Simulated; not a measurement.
# Sc4Br4, a composed functional: a self-consistent calculation at fixed positions

Program: an electronic-structure code (development build), plane waves with its own PAW datasets. The cell is a known structure type with other elements put in, then strained and with its atoms displaced. It was generated, and needn't be a real material.

## Input

Lengths are in Å, energies in eV and positions fractional. Keys for the starting density, mixing and convergence are left out.

```yaml
crystal:
  lattice:
    - [7.155227, 0.11636, -0.038467]
    - [0.067571, 4.24434, 0.028935]
    - [-0.039659, 0.051372, 7.567134]
  atoms:
    - { symbol: Sc, position: [0.141514, 0.765075, 0.994877] }
    - { symbol: Sc, position: [0.581871, 0.227887, 0.99564] }
    - { symbol: Sc, position: [0.909685, 0.254691, 0.46405] }
    - { symbol: Sc, position: [0.363656, 0.706568, 0.525658] }
    - { symbol: Br, position: [0.220928, 0.268127, 0.736359] }
    - { symbol: Br, position: [0.717759, 0.699883, 0.689368] }
    - { symbol: Br, position: [0.78426, 0.70926, 0.228935] }
    - { symbol: Br, position: [0.254475, 0.271736, 0.217418] }
kpoints:
  mp_grid: { grid: [3, 4, 3], shift: [0.5, 0.5, 0.0] }
magnetization:
  spin_polarized: false
scf:
  occupations: { method: fermi_dirac }
  lower_state_search: "off"
hamiltonian:
  pseudopotentials: { kind: paw }
  xc: { exchange: { b88: 0.84, rpbe: 0.16 }, correlation: lyp }
basis:
  ecutwfc: 420
```

## Result

- Free energy: -19746.7295 eV per cell, -2468.3412 eV per atom (its zero depends on the PAW datasets)
- Energy extrapolated to zero smearing: -19746.5501 eV per cell
- Valence electrons: 72
- k-points at the start of the run: 18
- Spin: not polarised

Electrons near each atom are the smooth valence density's integral over a sphere (radii in Å: Sc 1.40, Br 1.40). The spheres may overlap, only waves up to 11 Å⁻¹ are summed, and the values aren't ionic charges.

| Atom | Electrons |
|---|---|
| Sc 1 | 9.43 |
| Sc 2 | 9.34 |
| Sc 3 | 9.40 |
| Sc 4 | 9.43 |
| Br 5 | 6.16 |
| Br 6 | 6.11 |
| Br 7 | 6.12 |
| Br 8 | 6.15 |

Long-wave Fourier components of the smooth valence density, as its integral over the cell times exp(-iG·r), in electrons:

| h k l | d, Å | Re | Im |
|---|---|---|---|
| 0 0 1 | 7.566 | -0.38 | -0.31 |
| 1 0 0 | 7.152 | 0.48 | -5.05 |
| 1 0 -1 | 5.226 | -5.92 | 1.20 |
| 1 0 1 | 5.169 | -0.77 | -6.04 |
| 0 1 0 | 4.242 | -4.25 | -0.33 |
| 0 0 2 | 3.783 | 14.7 | -4.36 |
| 0 1 1 | 3.723 | 1.67 | -1.37 |
| 1 1 0 | 3.702 | 4.34 | -0.29 |
| 0 1 -1 | 3.679 | 6.71 | -0.77 |
| 1 -1 0 | 3.598 | -3.22 | 0.58 |
| 2 0 0 | 3.576 | -9.75 | -0.56 |
| 1 0 -2 | 3.359 | 0.42 | -7.10 |
| 1 1 1 | 3.333 | 0.12 | 20.3 |
| 1 0 2 | 3.329 | -3.37 | 1.26 |

This state isn't known to be the ground state.
